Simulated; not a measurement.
# PtC6F6Cs2, PBE: a self-consistent calculation at fixed positions

Program: an electronic-structure code (development build), plane waves with its own PAW datasets. The cell is a known structure type with other elements put in, then strained and with its atoms displaced. It was generated, and needn't be a real material.

## Input

Lengths are in Å, energies in eV and positions fractional. Keys for the starting density, mixing and convergence are left out.

```yaml
crystal:
  lattice:
    - [3.960143, 6.874314, 0.013472]
    - [-3.686709, 6.716447, 0.210528]
    - [-0.177557, 0.11653, 6.904112]
  atoms:
    - { symbol: Pt, position: [0.997422, 0.00839, 0.003518] }
    - { symbol: C, position: [0.225064, 0.989056, 0.180247] }
    - { symbol: C, position: [0.761719, 0.22682, 0.176309] }
    - { symbol: C, position: [0.99893, 0.775254, 0.182133] }
    - { symbol: C, position: [0.793562, 0.999404, 0.828989] }
    - { symbol: C, position: [0.996211, 0.229925, 0.826911] }
    - { symbol: C, position: [0.221396, 0.77414, 0.820027] }
    - { symbol: F, position: [0.366202, 0.991385, 0.271771] }
    - { symbol: F, position: [0.649965, 0.349711, 0.272036] }
    - { symbol: F, position: [0.008701, 0.651719, 0.269355] }
    - { symbol: F, position: [0.655567, 0.986187, 0.727725] }
    - { symbol: F, position: [0.994361, 0.34226, 0.736749] }
    - { symbol: F, position: [0.34795, 0.641125, 0.713267] }
    - { symbol: Cs, position: [0.322506, 0.350348, 0.501804] }
    - { symbol: Cs, position: [0.668898, 0.659594, 0.501264] }
kpoints:
  mp_grid: { grid: [3, 3, 3], shift: [0.5, 0.5, 0.5] }
magnetization:
  spin_polarized: false
scf:
  occupations: { method: fermi_dirac }
  lower_state_search: "off"
hamiltonian:
  pseudopotentials: { kind: paw }
  xc: pbe
basis:
  ecutwfc: 420
```

## Result

- Free energy: -30180.3603 eV per cell, -2012.0240 eV per atom (its zero depends on the PAW datasets)
- Energy extrapolated to zero smearing: -30180.0009 eV per cell
- Valence electrons: 102
- k-points at the start of the run: 14
- Spin: not polarised

Electrons near each atom are the smooth valence density's integral over a sphere (radii in Å: Pt 1.40, C 1.06, F 0.96, Cs 1.40). The spheres may overlap, only waves up to 11 Å⁻¹ are summed, and the values aren't ionic charges.

| Atom | Electrons |
|---|---|
| Pt 1 | 17.24 |
| C 2 | 4.24 |
| C 3 | 5.10 |
| C 4 | 5.74 |
| C 5 | 4.03 |
| C 6 | 6.05 |
| C 7 | 4.33 |
| F 8 | 6.89 |
| F 9 | 7.07 |
| F 10 | 7.21 |
| F 11 | 6.83 |
| F 12 | 7.26 |
| F 13 | 6.92 |
| Cs 14 | 6.71 |
| Cs 15 | 6.71 |

Long-wave Fourier components of the smooth valence density, as its integral over the cell times exp(-iG·r), in electrons:

| h k l | d, Å | Re | Im |
|---|---|---|---|
| 0 0 1 | 6.894 | 6.43 | -0.40 |
| 1 1 0 | 6.788 | 17.9 | 0.24 |
| 1 0 0 | 6.777 | 16.7 | 0.48 |
| 0 1 0 | 6.538 | 15.8 | 0.34 |
| 1 1 1 | 4.924 | 23.9 | -0.94 |
| 1 0 -1 | 4.905 | 25.2 | 0.14 |
| 0 1 1 | 4.897 | 25.5 | -2.51 |
| 1 0 1 | 4.764 | 24.1 | 1.95 |
| 1 1 -1 | 4.755 | 22.6 | -0.51 |
| 0 1 -1 | 4.604 | 24.0 | -1.15 |
| 2 1 0 | 3.967 | 3.84 | 0.23 |
| 1 2 0 | 3.823 | -0.72 | -2.40 |
| 1 -1 0 | 3.817 | 0.71 | 2.36 |
| 0 0 2 | 3.447 | -21.8 | -1.01 |

This state isn't known to be the ground state.
